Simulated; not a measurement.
# ClLuO4Bi2, r2SCAN: a self-consistent calculation at fixed positions

Program: an electronic-structure code (development build), plane waves with its own PAW datasets. The cell is strained, with displaced atoms. It was generated, and needn't be a real material.

## Input

Lengths are in Å, energies in eV and positions fractional. Keys for the starting density, mixing and convergence are left out.

```yaml
crystal:
  lattice:
    - [3.840483, -0.026577, -0.012109]
    - [-0.026577, 3.794459, 0.027982]
    - [-0.028049, 0.064816, 8.811869]
  atoms:
    - { symbol: Cl, position: [0.99465, 0.990901, 0.495587] }
    - { symbol: Lu, position: [0.998899, 0.004854, 0.001004] }
    - { symbol: O, position: [0.489273, 0.002328, 0.845347] }
    - { symbol: O, position: [0.003231, 0.481005, 0.845943] }
    - { symbol: O, position: [0.505723, 0.010208, 0.148934] }
    - { symbol: O, position: [0.993415, 0.494901, 0.143479] }
    - { symbol: Bi, position: [0.510422, 0.482802, 0.718187] }
    - { symbol: Bi, position: [0.498782, 0.499807, 0.279628] }
kpoints:
  mp_grid: { grid: [5, 5, 2], shift: [0.0, 0.5, 0.5] }
magnetization:
  spin_polarized: false
scf:
  occupations: { method: fermi_dirac }
  lower_state_search: "off"
hamiltonian:
  pseudopotentials: { kind: paw }
  xc: r2scan
basis:
  ecutwfc: 500
```

## Result

- Free energy: -42930.7974 eV per cell, -5366.3497 eV per atom (its zero depends on the PAW datasets)
- Energy extrapolated to zero smearing: -42930.7974 eV per cell
- Valence electrons: 86
- k-points at the start of the run: 25
- Spin: not polarised

Electrons near each atom are the smooth valence density's integral over a sphere (radii in Å: Cl 1.28, Lu 1.40, O 0.95, Bi 1.40). The spheres may overlap, only waves up to 11 Å⁻¹ are summed, and the values aren't ionic charges.

| Atom | Electrons |
|---|---|
| Cl 1 | 6.22 |
| Lu 2 | 22.99 |
| O 3 | 5.76 |
| O 4 | 5.75 |
| O 5 | 5.76 |
| O 6 | 5.75 |
| Bi 7 | 12.77 |
| Bi 8 | 12.71 |

Long-wave Fourier components of the smooth valence density, as its integral over the cell times exp(-iG·r), in electrons:

| h k l | d, Å | Re | Im |
|---|---|---|---|
| 0 0 1 | 8.811 | 25.6 | 0.01 |
| 0 0 2 | 4.405 | -0.75 | -0.58 |
| 1 0 0 | 3.840 | 4.79 | 0.79 |
| 0 1 0 | 3.794 | 4.83 | -2.53 |
| 1 0 -1 | 3.528 | 18.2 | -0.04 |
| 1 0 1 | 3.512 | 18.2 | -0.22 |
| 0 1 1 | 3.503 | 18.9 | -1.51 |
| 0 1 -1 | 3.466 | 16.7 | -1.06 |
| 0 0 3 | 2.937 | 5.01 | -1.75 |
| 1 0 -2 | 2.904 | 33.6 | -0.23 |
| 0 1 2 | 2.896 | 33.6 | 1.02 |
| 1 0 2 | 2.886 | 35.3 | 0.01 |
| 0 1 -2 | 2.854 | 33.5 | 0.47 |
| 1 -1 0 | 2.718 | 16.2 | -0.53 |

This state isn't known to be the ground state.
